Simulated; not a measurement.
# Pb2Ti2O6, r2SCAN +U: a self-consistent calculation at fixed positions

Program: an electronic-structure code (development build), plane waves with its own PAW datasets. The cell matches entry 2107523 of the Crystallography Open Database, at 0.987 times its volume per atom.

## Input

Lengths are in Å, energies in eV and positions fractional. Keys for the starting density, mixing and convergence are left out.

```yaml
crystal:
  lattice:
    - [3.89435532, 0.0, 4.10601264]
    - [0.0, 3.89435532, 0.0]
    - [3.89435532, 0.0, -4.10601264]
  atoms:
    - { symbol: Pb, position: [0.0, 0.0, 0.0] }
    - { symbol: Pb, position: [0.5, 0.0, 0.5] }
    - { symbol: Ti, position: [0.01735, 0.5, 0.48265] }
    - { symbol: Ti, position: [0.51735, 0.5, 0.98265] }
    - { symbol: O, position: [0.301, 0.5, 0.199] }
    - { symbol: O, position: [0.801, 0.5, 0.699] }
    - { symbol: O, position: [0.0525, 0.0, 0.4475] }
    - { symbol: O, position: [0.5525, 0.0, 0.9475] }
    - { symbol: O, position: [0.3025, 0.5, 0.6975] }
    - { symbol: O, position: [0.8025, 0.5, 0.1975] }
kpoints:
  mp_grid: { grid: [3, 5, 3], shift: [0.0, 0.0, 0.0] }
magnetization:
  spin_polarized: true
scf:
  occupations: { method: tetrahedron }
hamiltonian:
  pseudopotentials: { kind: paw }
  xc: r2scan
  hubbard:
    projectors: all-electron-ortho-atomic
    sites: [{ species: Ti, l: d, u_eff: 3.24 }]
basis:
  ecutwfc: 500
```

## Result

- Free energy: -32266.3142 eV per cell, -3226.6314 eV per atom (its zero depends on the PAW datasets)
- Valence electrons: 88
- k-points at the start of the run: 12
- Spin: collinear, with every site's spin moment under 0.01 μB

Electrons near each atom are the smooth valence density's integral over a sphere (radii in Å: Pb 1.40, Ti 1.40, O 0.95). The spheres may overlap, only waves up to 11 Å⁻¹ are summed, and the values aren't ionic charges.

| Atom | Electrons |
|---|---|
| Pb 1 | 11.83 |
| Pb 2 | 11.83 |
| Ti 3 | 11.95 |
| Ti 4 | 11.95 |
| O 5 | 5.76 |
| O 6 | 5.76 |
| O 7 | 5.77 |
| O 8 | 5.77 |
| O 9 | 5.77 |
| O 10 | 5.77 |

Long-wave Fourier components of the smooth valence density, as its integral over the cell times exp(-iG·r), in electrons:

| h k l | d, Å | Re | Im |
|---|---|---|---|
| 1 0 -1 | 4.106 | -5.92 | 10.2 |
| 0 1 0 | 3.894 | -8.56 | 0.00 |
| 1 0 1 | 3.894 | -8.55 | 0.00 |
| 0 0 2 | 2.826 | 20.2 | -2.27 |
| 1 1 -1 | 2.826 | 20.2 | 2.27 |
| 1 -1 -1 | 2.826 | 20.2 | 2.27 |
| 2 0 0 | 2.826 | 20.2 | 2.27 |
| 1 1 1 | 2.754 | 18.2 | 0.00 |
| 1 -1 1 | 2.754 | 18.2 | 0.00 |
| 0 1 2 | 2.287 | 17.1 | 10.9 |
| 0 1 -2 | 2.287 | 17.1 | -10.9 |
| 2 1 0 | 2.287 | 17.1 | -10.9 |
| 2 -1 0 | 2.287 | 17.1 | -10.9 |
| 2 0 -2 | 2.053 | 22.8 | -22.6 |

This state isn't known to be the ground state.
